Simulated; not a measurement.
# Au2Cu2Se10K2, r2SCAN: a self-consistent calculation at fixed positions

Program: an electronic-structure code (development build), plane waves with its own PAW datasets. The cell is a known structure type with other elements put in, then strained and with its atoms displaced. It was generated, and needn't be a real material.

## Input

Lengths are in Å, energies in eV and positions fractional. Keys for the starting density, mixing and convergence are left out.

```yaml
crystal:
  lattice:
    - [6.371597, -0.000345, 0.067705]
    - [-0.000408, 7.123822, 0.017377]
    - [-1.88, 0.020807, 8.76323]
  atoms:
    - { symbol: Au, position: [0.53209, 0.028856, 0.512622] }
    - { symbol: Au, position: [0.518815, 0.4806, 0.483669] }
    - { symbol: Cu, position: [0.127341, 0.243208, 0.599601] }
    - { symbol: Cu, position: [0.888821, 0.743341, 0.425868] }
    - { symbol: Se, position: [0.772771, 0.261865, 0.657165] }
    - { symbol: Se, position: [0.238828, 0.708284, 0.367611] }
    - { symbol: Se, position: [0.718251, 0.237209, 0.894557] }
    - { symbol: Se, position: [0.320357, 0.782748, 0.116274] }
    - { symbol: Se, position: [0.011737, 0.743929, 0.675636] }
    - { symbol: Se, position: [0.982614, 0.236432, 0.345671] }
    - { symbol: Se, position: [0.310533, 0.997355, 0.708021] }
    - { symbol: Se, position: [0.691446, 0.478054, 0.259166] }
    - { symbol: Se, position: [0.700422, 0.021143, 0.260038] }
    - { symbol: Se, position: [0.338729, 0.498559, 0.72022] }
    - { symbol: K, position: [0.254496, 0.280947, 0.051935] }
    - { symbol: K, position: [0.748522, 0.779431, 0.943891] }
kpoints:
  mp_grid: { grid: [3, 3, 2], shift: [0.0, 0.5, 0.5] }
magnetization:
  spin_polarized: false
scf:
  occupations: { method: fermi_dirac }
  lower_state_search: "off"
hamiltonian:
  pseudopotentials: { kind: paw }
  xc: r2scan
basis:
  ecutwfc: 500
```

## Result

- Free energy: -97459.6521 eV per cell, -6091.2283 eV per atom (its zero depends on the PAW datasets)
- Energy extrapolated to zero smearing: -97459.5446 eV per cell
- Valence electrons: 254
- k-points at the start of the run: 9
- Spin: not polarised

Electrons near each atom are the smooth valence density's integral over a sphere (radii in Å: Au 1.40, Cu 1.40, Se 1.40, K 1.40). The spheres may overlap, only waves up to 11 Å⁻¹ are summed, and the values aren't ionic charges.

| Atom | Electrons |
|---|---|
| Au 1 | 17.90 |
| Au 2 | 17.96 |
| Cu 3 | 18.93 |
| Cu 4 | 18.64 |
| Se 5 | 15.31 |
| Se 6 | 15.03 |
| Se 7 | 15.09 |
| Se 8 | 14.90 |
| Se 9 | 14.99 |
| Se 10 | 15.09 |
| Se 11 | 15.12 |
| Se 12 | 15.02 |
| Se 13 | 15.02 |
| Se 14 | 14.93 |
| K 15 | 7.81 |
| K 16 | 7.84 |

Long-wave Fourier components of the smooth valence density, as its integral over the cell times exp(-iG·r), in electrons:

| h k l | d, Å | Re | Im |
|---|---|---|---|
| 0 0 1 | 8.783 | -70.5 | 3.20 |
| 0 1 0 | 7.124 | -0.13 | -9.70 |
| 1 0 0 | 6.244 | -7.49 | 7.04 |
| 1 0 -1 | 5.649 | -30.9 | -1.11 |
| 0 1 1 | 5.546 | 29.4 | 6.42 |
| 0 1 -1 | 5.520 | -20.4 | -0.53 |
| 1 1 0 | 4.698 | 23.6 | 6.38 |
| 1 -1 0 | 4.694 | -19.8 | 0.04 |
| 1 0 1 | 4.668 | 11.2 | 4.37 |
| 1 -1 -1 | 4.431 | -23.0 | 3.75 |
| 1 1 -1 | 4.421 | 16.5 | -0.74 |
| 0 0 2 | 4.391 | -9.01 | -7.37 |
| 1 0 -2 | 3.985 | 28.9 | -4.70 |
| 1 1 1 | 3.910 | -2.06 | -11.4 |

This state isn't known to be the ground state.
